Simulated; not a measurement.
# Si4Hf4Pt4, a composed functional: a self-consistent calculation at fixed positions

Program: an electronic-structure code (development build), plane waves with its own PAW datasets. The cell is strained, with displaced atoms. It was generated, and needn't be a real material.

## Input

Lengths are in Å, energies in eV and positions fractional. Keys for the starting density, mixing and convergence are left out.

```yaml
crystal:
  lattice:
    - [6.598425, 0.189115, -0.033181]
    - [0.112129, 3.918373, -0.006039]
    - [-0.038029, -0.011674, 7.652594]
  atoms:
    - { symbol: Si, position: [0.768642, 0.250659, 0.636491] }
    - { symbol: Si, position: [0.742858, 0.681429, 0.114966] }
    - { symbol: Si, position: [0.254336, 0.232851, 0.871367] }
    - { symbol: Si, position: [0.250649, 0.69692, 0.411984] }
    - { symbol: Hf, position: [0.042677, 0.223843, 0.180321] }
    - { symbol: Hf, position: [0.476786, 0.701602, 0.633667] }
    - { symbol: Hf, position: [0.535619, 0.219424, 0.317272] }
    - { symbol: Hf, position: [0.989792, 0.664851, 0.825637] }
    - { symbol: Pt, position: [0.141276, 0.251493, 0.558971] }
    - { symbol: Pt, position: [0.365823, 0.75551, 0.084363] }
    - { symbol: Pt, position: [0.622421, 0.226878, 0.928626] }
    - { symbol: Pt, position: [0.80997, 0.727063, 0.41005] }
kpoints:
  mp_grid: { grid: [3, 5, 3], shift: [0.0, 0.5, 0.5] }
magnetization:
  spin_polarized: false
scf:
  occupations: { method: gaussian, width: 0.1668 }
  lower_state_search: "off"
hamiltonian:
  pseudopotentials: { kind: paw }
  xc: { exchange: r2scan, correlation: pbe }
basis:
  ecutwfc: 500
```

## Result

- Free energy: -115629.0566 eV per cell, -9635.7547 eV per atom (its zero depends on the PAW datasets)
- Energy extrapolated to zero smearing: -115629.0389 eV per cell
- Valence electrons: 192
- k-points at the start of the run: 23
- Spin: not polarised

Electrons near each atom are the smooth valence density's integral over a sphere (radii in Å: Si 1.40, Hf 1.40, Pt 1.40). The spheres may overlap, only waves up to 11 Å⁻¹ are summed, and the values aren't ionic charges.

| Atom | Electrons |
|---|---|
| Si 1 | 3.85 |
| Si 2 | 4.03 |
| Si 3 | 3.91 |
| Si 4 | 4.26 |
| Hf 5 | 23.90 |
| Hf 6 | 24.23 |
| Hf 7 | 24.06 |
| Hf 8 | 24.07 |
| Pt 9 | 17.39 |
| Pt 10 | 17.21 |
| Pt 11 | 17.22 |
| Pt 12 | 17.33 |

Long-wave Fourier components of the smooth valence density, as the integral over the cell of the density times exp(-iG·r), in electrons:

| h k l | d, Å | Re | Im |
|---|---|---|---|
| 0 0 1 | 7.652 | -5.15 | -7.52 |
| 1 0 0 | 6.590 | -6.17 | -1.29 |
| 1 0 -1 | 5.018 | 8.71 | -7.02 |
| 1 0 1 | 4.969 | 12.8 | 2.56 |
| 0 1 0 | 3.913 | -10.2 | -3.30 |
| 0 0 2 | 3.826 | -9.07 | -2.29 |
| 0 1 -1 | 3.488 | 38.2 | 12.4 |
| 0 1 1 | 3.481 | -32.5 | -21.2 |
| 1 1 0 | 3.453 | -9.18 | -5.22 |
| 1 0 -2 | 3.323 | 25.3 | -6.97 |
| 2 0 0 | 3.295 | 50.8 | -13.1 |
| 1 0 2 | 3.295 | -45.2 | 3.11 |
| 1 -1 0 | 3.284 | -4.38 | 3.65 |
| 1 1 -1 | 3.156 | 21.2 | 8.34 |

This state isn't known to be the ground state.
